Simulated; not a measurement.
# C6Tm4, PBE: a self-consistent calculation at fixed positions

Program: an electronic-structure code (development build), plane waves with its own PAW datasets. The cell is a known structure type with other elements put in, at an estimated volume. It was generated, and needn't be a real material.

## Input

Lengths are in Å, energies in eV and positions fractional. Keys for the starting density, mixing and convergence are left out.

```yaml
crystal:
  lattice:
    - [3.57825464, 0.0, 0.0]
    - [1.78912783, -10.77546022, 0.0]
    - [0.0, 0.0, -3.48938024]
  atoms:
    - { symbol: C, position: [0.02351, 0.95298, 0.75] }
    - { symbol: C, position: [0.97649, 0.04702, 0.25] }
    - { symbol: Tm, position: [0.42935, 0.1413, 0.75] }
    - { symbol: Tm, position: [0.57065, 0.8587, 0.25] }
    - { symbol: C, position: [0.11779, 0.76442, 0.75] }
    - { symbol: C, position: [0.88221, 0.23558, 0.25] }
    - { symbol: Tm, position: [0.70498, 0.59004, 0.75] }
    - { symbol: Tm, position: [0.29502, 0.40996, 0.25] }
    - { symbol: C, position: [0.83138, 0.33724, 0.75] }
    - { symbol: C, position: [0.16862, 0.66276, 0.25] }
kpoints:
  mp_grid: { grid: [5, 2, 5], shift: [0.5, 0.5, 0.5] }
magnetization:
  spin_polarized: true
scf:
  occupations: { method: fermi_dirac }
hamiltonian:
  pseudopotentials: { kind: paw }
  xc: pbe
basis:
  ecutwfc: 420
```

## Result

- Free energy: -53144.4400 eV per cell, -5314.4440 eV per atom (its zero depends on the PAW datasets)
- Energy extrapolated to zero smearing: -53144.0374 eV per cell
- Valence electrons: 116
- k-points at the start of the run: 15
- Spin: collinear
- Total spin moment of the cell: about -0.2 μB

Electrons near each atom are the smooth valence density's integral over a sphere (radii in Å: C 1.06, Tm 1.40). The spheres may overlap, only waves up to 11 Å⁻¹ are summed, and the values aren't ionic charges. The spin moments are the program's own, from other spheres that don't overlap.

| Atom | Electrons | Spin moment, μB |
|---|---|---|
| C 1 | 3.46 | 0.01 |
| C 2 | 3.46 | 0.01 |
| Tm 3 | 20.91 | -1.39 |
| Tm 4 | 20.91 | -1.39 |
| C 5 | 3.47 | -0.01 |
| C 6 | 3.47 | -0.01 |
| Tm 7 | 21.06 | 1.34 |
| Tm 8 | 21.06 | 1.34 |
| C 9 | 3.49 | 0.01 |
| C 10 | 3.49 | 0.01 |

Long-wave Fourier components of the smooth valence density, as its integral over the cell times exp(-iG·r), in electrons:

| h k l | d, Å | Re | Im |
|---|---|---|---|
| 0 1 0 | 10.775 | -5.42 | 0.00 |
| 0 2 0 | 5.388 | 4.70 | 0.00 |
| 0 3 0 | 3.592 | -18.7 | 0.00 |
| 1 0 0 | 3.530 | -28.9 | 0.00 |
| 1 1 0 | 3.530 | -28.9 | 0.00 |
| 0 1 1 | 3.320 | 5.76 | 0.00 |
| 0 1 -1 | 3.320 | -5.76 | 0.00 |
| 1 2 0 | 3.203 | 13.3 | 0.00 |
| 1 -1 0 | 3.203 | 13.3 | 0.00 |
| 0 2 1 | 2.929 | 51.0 | 0.00 |
| 0 2 -1 | 2.929 | -51.0 | 0.00 |
| 1 3 0 | 2.753 | -9.53 | 0.00 |
| 1 -2 0 | 2.753 | -9.53 | 0.00 |
| 0 4 0 | 2.694 | -43.0 | 0.00 |

This state isn't known to be the ground state. An open f shell has many self-consistent states, and a run often ends in a higher one.
